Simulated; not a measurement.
# Mn2Au, HSE06: a self-consistent calculation at fixed positions

Program: an electronic-structure code (development build), plane waves with its own PAW datasets. The cell is strained, with displaced atoms. It was generated, and needn't be a real material.

## Input

Lengths are in Å, energies in eV and positions fractional. Keys for the starting density, mixing and convergence are left out.

```yaml
crystal:
  lattice:
    - [-0.008004, 3.345116, 0.003321]
    - [3.407842, -0.008004, 0.012452]
    - [1.683944, 1.664295, -4.331427]
  atoms:
    - { symbol: Mn, position: [0.332214, 0.278841, 0.351524], spin: 4.5 }
    - { symbol: Mn, position: [0.667566, 0.69436, 0.65646], spin: 4.5 }
    - { symbol: Au, position: [0.983041, 0.033622, 0.96403] }
kpoints:
  mp_grid: { grid: [4, 3, 3], shift: [0, 0, 0] }
magnetization:
  spin_polarized: true
scf:
  occupations: { method: fermi_dirac }
hamiltonian:
  pseudopotentials: { kind: paw }
  xc: hse06
basis:
  ecutwfc: 420
```

## Result

The hybrid ran on the mesh above. Its free energy and density were then corrected to a 6×6×4 mesh, by adding the change that a PBE run showed between the two meshes.

- Free energy: -20949.1383 eV per cell, -6983.0461 eV per atom (its zero depends on the PAW datasets)
- Valence electrons: 49
- k-points at the start of the run: 19
- Spin: collinear
- Total spin moment of the cell: about 0.1 μB

Electrons near each atom are the smooth valence density's integral over a sphere (radii in Å: Mn 1.40, Au 1.40). The spheres may overlap, only waves up to 11 Å⁻¹ are summed, and the values aren't ionic charges. The spin moments are the program's own, from other spheres that don't overlap.

| Atom | Electrons | Spin moment, μB |
|---|---|---|
| Mn 1 | 14.13 | -4.18 |
| Mn 2 | 14.19 | 4.21 |
| Au 3 | 18.01 | 0.03 |

Long-wave Fourier components of the smooth valence density, as its integral over the cell times exp(-iG·r), in electrons:

| h k l | d, Å | Re | Im |
|---|---|---|---|
| 0 0 1 | 4.339 | 0.40 | 3.72 |
| 0 1 0 | 3.180 | 6.53 | -3.07 |
| 0 1 1 | 3.164 | -1.29 | -0.62 |
| 1 0 0 | 3.123 | 1.66 | 1.31 |
| 1 0 1 | 3.119 | 2.49 | 4.20 |
| 1 -1 0 | 2.393 | 25.6 | 1.44 |
| 1 1 1 | 2.381 | 26.2 | 2.13 |
| 0 1 -1 | 2.213 | 22.8 | -1.79 |
| 0 1 2 | 2.197 | 24.2 | 2.50 |
| 1 0 -1 | 2.190 | 24.3 | -0.55 |
| 1 0 2 | 2.186 | 22.8 | 3.48 |
| 0 0 2 | 2.170 | 1.68 | 3.77 |
| 1 -1 1 | 2.099 | -5.45 | 5.22 |
| 1 1 0 | 2.094 | -3.61 | -1.74 |

This state isn't known to be the ground state.
